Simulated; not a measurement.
# Ir2Ga4, PBE: a self-consistent calculation at fixed positions

Program: an electronic-structure code (development build), plane waves with its own PAW datasets. The cell is a known structure type with other elements put in, then strained and with its atoms displaced. It was generated, and needn't be a real material.

## Input

Lengths are in Å, energies in eV and positions fractional. Keys for the starting density, mixing and convergence are left out.

```yaml
crystal:
  lattice:
    - [4.205534, -0.003704, -0.03179]
    - [-2.105975, 3.749396, 0.08465]
    - [-0.051107, 0.127633, 6.891059]
  atoms:
    - { symbol: Ir, position: [0.981446, 0.041692, 0.240842] }
    - { symbol: Ir, position: [0.044391, 0.048595, 0.75836] }
    - { symbol: Ga, position: [0.40318, 0.708305, 0.419157] }
    - { symbol: Ga, position: [0.711229, 0.386102, 0.948315] }
    - { symbol: Ga, position: [0.348974, 0.642725, 0.033679] }
    - { symbol: Ga, position: [0.679776, 0.285852, 0.548105] }
kpoints:
  mp_grid: { grid: [5, 5, 3], shift: [0.5, 0.0, 0.0] }
magnetization:
  spin_polarized: false
scf:
  occupations: { method: fermi_dirac }
  lower_state_search: "off"
hamiltonian:
  pseudopotentials: { kind: paw }
  xc: pbe
basis:
  ecutwfc: 420
```

## Result

- Free energy: -39000.4491 eV per cell, -6500.0748 eV per atom (its zero depends on the PAW datasets)
- Energy extrapolated to zero smearing: -39000.3696 eV per cell
- Valence electrons: 86
- k-points at the start of the run: 38
- Spin: not polarised

Electrons near each atom are the smooth valence density's integral over a sphere (radii in Å: Ir 1.40, Ga 1.40). The spheres may overlap, only waves up to 11 Å⁻¹ are summed, and the values aren't ionic charges.

| Atom | Electrons |
|---|---|
| Ir 1 | 15.76 |
| Ir 2 | 15.70 |
| Ga 3 | 12.13 |
| Ga 4 | 12.10 |
| Ga 5 | 12.16 |
| Ga 6 | 12.04 |

Long-wave Fourier components of the smooth valence density, as its integral over the cell times exp(-iG·r), in electrons:

| h k l | d, Å | Re | Im |
|---|---|---|---|
| 0 0 1 | 6.887 | 2.83 | -0.94 |
| 0 1 0 | 3.746 | 4.18 | -5.54 |
| 1 -1 0 | 3.669 | 4.22 | 8.66 |
| 1 0 0 | 3.665 | 2.34 | 3.06 |
| 0 0 2 | 3.443 | 7.20 | 4.51 |
| 0 1 1 | 3.342 | 3.93 | 1.23 |
| 1 -1 -1 | 3.281 | -9.93 | -0.33 |
| 1 0 1 | 3.242 | -1.18 | 0.32 |
| 0 1 -1 | 3.241 | -18.4 | 2.44 |
| 1 0 -1 | 3.229 | 9.65 | -4.97 |
| 1 -1 1 | 3.197 | 18.6 | -1.73 |
| 0 1 2 | 2.583 | -33.8 | 1.34 |
| 1 -1 -2 | 2.551 | -26.2 | -2.02 |
| 1 0 2 | 2.516 | -27.1 | 2.07 |

This state isn't known to be the ground state.
